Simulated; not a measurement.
# LiCuO2, PBE with spin-orbit coupling: a self-consistent calculation at fixed positions

Program: an electronic-structure code (development build), plane waves with its own PAW datasets. The cell is a known structure type with other elements put in, at an estimated volume. It was generated, and needn't be a real material.

## Input

Lengths are in Å, energies in eV and positions fractional. Keys for the starting density, mixing and convergence are left out.

```yaml
crystal:
  lattice:
    - [1.383586, 2.396441, 0.0]
    - [-1.383586, 2.396441, 0.0]
    - [0.0, -1.597624, 4.682612]
  atoms:
    - { symbol: Li, position: [0.0, 0.0, 0.0] }
    - { symbol: Cu, position: [0.5, 0.5, 0.5], spin: 1, spin_axis: [0.0, -0.32291, 0.94643] }
    - { symbol: O, position: [0.2375, 0.2375, 0.7125] }
    - { symbol: O, position: [0.7625, 0.7625, 0.2875] }
kpoints:
  mp_grid: { grid: [7, 7, 4], shift: [0.0, 0.0, 0.5] }
magnetization:
  noncollinear: true
  spin_orbit: true
scf:
  occupations: { method: fermi_dirac }
hamiltonian:
  pseudopotentials: { kind: paw_fr }
  xc: pbe
basis:
  ecutwfc: 420
```

## Result

- Free energy: -7963.5204 eV per cell, -1990.8801 eV per atom (its zero depends on the PAW datasets)
- Energy extrapolated to zero smearing: -7963.5044 eV per cell
- Valence electrons: 34
- k-points at the start of the run: 56
- Spin: spinor wavefunctions
- Total spin moment of the cell: about (0.0, -0.6, 1.8) μB

Electrons near each atom are the smooth valence density's integral over a sphere (radii in Å: Li 1.40, Cu 1.40, O 0.95). The spheres may overlap, only waves up to 11 Å⁻¹ are summed, and the values aren't ionic charges. The spin moments are the program's own, under a smooth weight round each atom that overlaps its neighbours', so an atom can show some of a neighbour's spin and they needn't add up to the total.

| Atom | Electrons | Spin moment (x, y, z), μB |
|---|---|---|
| Li 1 | 3.46 | 0.00, -0.03, 0.10 |
| Cu 2 | 20.37 | 0.00, -0.34, 1.00 |
| O 3 | 5.78 | 0.00, -0.18, 0.53 |
| O 4 | 5.78 | 0.00, -0.18, 0.53 |

Long-wave Fourier components of the smooth valence density, as its integral over the cell times exp(-iG·r), in electrons:

| h k l | d, Å | Re | Im |
|---|---|---|---|
| 0 0 1 | 4.683 | -16.8 | 0.00 |
| 0 1 0 | 2.362 | -10.5 | 0.00 |
| 1 0 0 | 2.362 | -10.5 | 0.00 |
| 1 1 -1 | 2.362 | -10.5 | 0.00 |
| 0 0 2 | 2.341 | 7.71 | 0.00 |
| 1 1 0 | 2.268 | 6.97 | 0.00 |
| 0 1 -1 | 2.268 | 6.97 | 0.00 |
| 1 0 -1 | 2.268 | 6.97 | 0.00 |
| 0 1 1 | 1.980 | 18.4 | 0.00 |
| 1 0 1 | 1.980 | 18.4 | 0.00 |
| 1 1 -2 | 1.980 | 18.4 | 0.00 |
| 1 1 1 | 1.823 | -7.05 | 0.00 |
| 0 1 -2 | 1.823 | -7.05 | 0.00 |
| 1 0 -2 | 1.823 | -7.05 | 0.00 |

This state isn't known to be the ground state.
